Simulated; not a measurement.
# Ag2Ge2Y, PBE: a self-consistent calculation at fixed positions

Program: an electronic-structure code (development build), plane waves with its own PAW datasets. The cell is a known structure type with other elements put in, then strained and with its atoms displaced. It was generated, and needn't be a real material.

## Input

Lengths are in Å, energies in eV and positions fractional. Keys for the starting density, mixing and convergence are left out.

```yaml
crystal:
  lattice:
    - [0.044159, 4.401928, 0.039116]
    - [4.201065, 0.044159, -0.076241]
    - [2.218837, 2.173674, -5.295781]
  atoms:
    - { symbol: Ag, position: [0.736103, 0.239848, 0.496132] }
    - { symbol: Ag, position: [0.246401, 0.741642, 0.513857] }
    - { symbol: Ge, position: [0.405439, 0.401547, 0.224506] }
    - { symbol: Ge, position: [0.604009, 0.608885, 0.776303] }
    - { symbol: "Y", position: [0.989209, 0.005284, 0.02126] }
kpoints:
  mp_grid: { grid: [5, 5, 4], shift: [0.5, 0.0, 0.0] }
magnetization:
  spin_polarized: false
scf:
  occupations: { method: fermi_dirac }
  lower_state_search: "off"
hamiltonian:
  pseudopotentials: { kind: paw }
  xc: pbe
basis:
  ecutwfc: 420
```

## Result

- Free energy: -27621.2972 eV per cell, -5524.2594 eV per atom (its zero depends on the PAW datasets)
- Energy extrapolated to zero smearing: -27621.2718 eV per cell
- Valence electrons: 77
- k-points at the start of the run: 51
- Spin: not polarised

Electrons near each atom are the smooth valence density's integral over a sphere (radii in Å: Ag 1.40, Ge 1.40, Y 1.40). The spheres may overlap, only waves up to 11 Å⁻¹ are summed, and the values aren't ionic charges.

| Atom | Electrons |
|---|---|
| Ag 1 | 18.30 |
| Ag 2 | 18.29 |
| Ge 3 | 13.21 |
| Ge 4 | 13.21 |
| Y 5 | 8.77 |

Long-wave Fourier components of the smooth valence density, as its integral over the cell times exp(-iG·r), in electrons:

| h k l | d, Å | Re | Im |
|---|---|---|---|
| 0 0 1 | 5.274 | -20.7 | -0.09 |
| 1 0 0 | 4.089 | -12.2 | 0.96 |
| 1 0 1 | 4.035 | -6.31 | 0.12 |
| 0 1 1 | 3.951 | -11.2 | -0.62 |
| 0 1 0 | 3.853 | -10.6 | 0.35 |
| 1 1 1 | 3.070 | -0.81 | -3.89 |
| 1 -1 0 | 3.006 | -0.80 | 0.67 |
| 1 0 -1 | 2.772 | 12.3 | 0.69 |
| 0 1 2 | 2.745 | 17.5 | -1.79 |
| 1 0 2 | 2.722 | 11.8 | -1.26 |
| 1 1 2 | 2.669 | 27.6 | 0.08 |
| 1 -1 -1 | 2.657 | 30.6 | 1.69 |
| 0 1 -1 | 2.648 | 13.9 | 0.29 |
| 1 1 0 | 2.638 | 32.2 | 2.40 |

This state isn't known to be the ground state.
